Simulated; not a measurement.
# O6Ba2YGe, PBE: a self-consistent calculation at fixed positions

Program: an electronic-structure code (development build), plane waves with its own PAW datasets. The cell is a known structure type with other elements put in, at an estimated volume. It was generated, and needn't be a real material.

## Input

Lengths are in Å, energies in eV and positions fractional. Keys for the starting density, mixing and convergence are left out.

```yaml
crystal:
  lattice:
    - [0.0, 4.240781, 4.240781]
    - [4.240781, 0.0, 4.240781]
    - [4.240781, 4.240781, 0.0]
  atoms:
    - { symbol: O, position: [0.7343, 0.2657, 0.2657] }
    - { symbol: O, position: [0.2657, 0.7343, 0.2657] }
    - { symbol: O, position: [0.2657, 0.7343, 0.7343] }
    - { symbol: O, position: [0.7343, 0.2657, 0.7343] }
    - { symbol: O, position: [0.2657, 0.2657, 0.7343] }
    - { symbol: O, position: [0.7343, 0.7343, 0.2657] }
    - { symbol: Ba, position: [0.25, 0.25, 0.25] }
    - { symbol: Ba, position: [0.75, 0.75, 0.75] }
    - { symbol: "Y", position: [0.0, 0.0, 0.0] }
    - { symbol: Ge, position: [0.5, 0.5, 0.5] }
kpoints:
  mp_grid: { grid: [4, 4, 4], shift: [0.0, 0.0, 0.0] }
magnetization:
  spin_polarized: false
scf:
  occupations: { method: fermi_dirac }
  lower_state_search: "off"
hamiltonian:
  pseudopotentials: { kind: paw }
  xc: pbe
basis:
  ecutwfc: 420
```

## Result

- Free energy: -23457.6077 eV per cell, -2345.7608 eV per atom (its zero depends on the PAW datasets)
- Energy extrapolated to zero smearing: -23457.5097 eV per cell
- Valence electrons: 81
- k-points at the start of the run: 8
- Spin: not polarised

Electrons near each atom are the smooth valence density's integral over a sphere (radii in Å: O 0.95, Ba 1.40, Y 1.40, Ge 1.40). The spheres may overlap, only waves up to 11 Å⁻¹ are summed, and the values aren't ionic charges.

| Atom | Electrons |
|---|---|
| O 1 | 5.62 |
| O 2 | 5.62 |
| O 3 | 5.62 |
| O 4 | 5.62 |
| O 5 | 5.62 |
| O 6 | 5.62 |
| Ba 7 | 7.36 |
| Ba 8 | 7.36 |
| Y 9 | 9.11 |
| Ge 10 | 13.68 |

Long-wave Fourier components of the smooth valence density, as its integral over the cell times exp(-iG·r), in electrons:

| h k l | d, Å | Re | Im |
|---|---|---|---|
| 0 0 1 | 4.897 | -7.00 | 0.00 |
| 0 1 0 | 4.897 | -7.00 | 0.00 |
| 1 0 0 | 4.897 | -7.00 | 0.00 |
| 1 1 1 | 4.897 | -7.00 | 0.00 |
| 0 1 1 | 4.241 | 18.0 | 0.00 |
| 1 0 1 | 4.241 | 18.0 | 0.00 |
| 1 1 0 | 4.241 | 18.0 | 0.00 |
| 0 1 -1 | 2.999 | 12.9 | 0.00 |
| 1 0 -1 | 2.999 | 12.9 | 0.00 |
| 1 1 2 | 2.999 | 12.9 | 0.00 |
| 1 2 1 | 2.999 | 12.9 | 0.00 |
| 1 -1 0 | 2.999 | 12.9 | 0.00 |
| 2 1 1 | 2.999 | 12.9 | 0.00 |
| 0 1 2 | 2.557 | -3.55 | 0.00 |

This state isn't known to be the ground state.
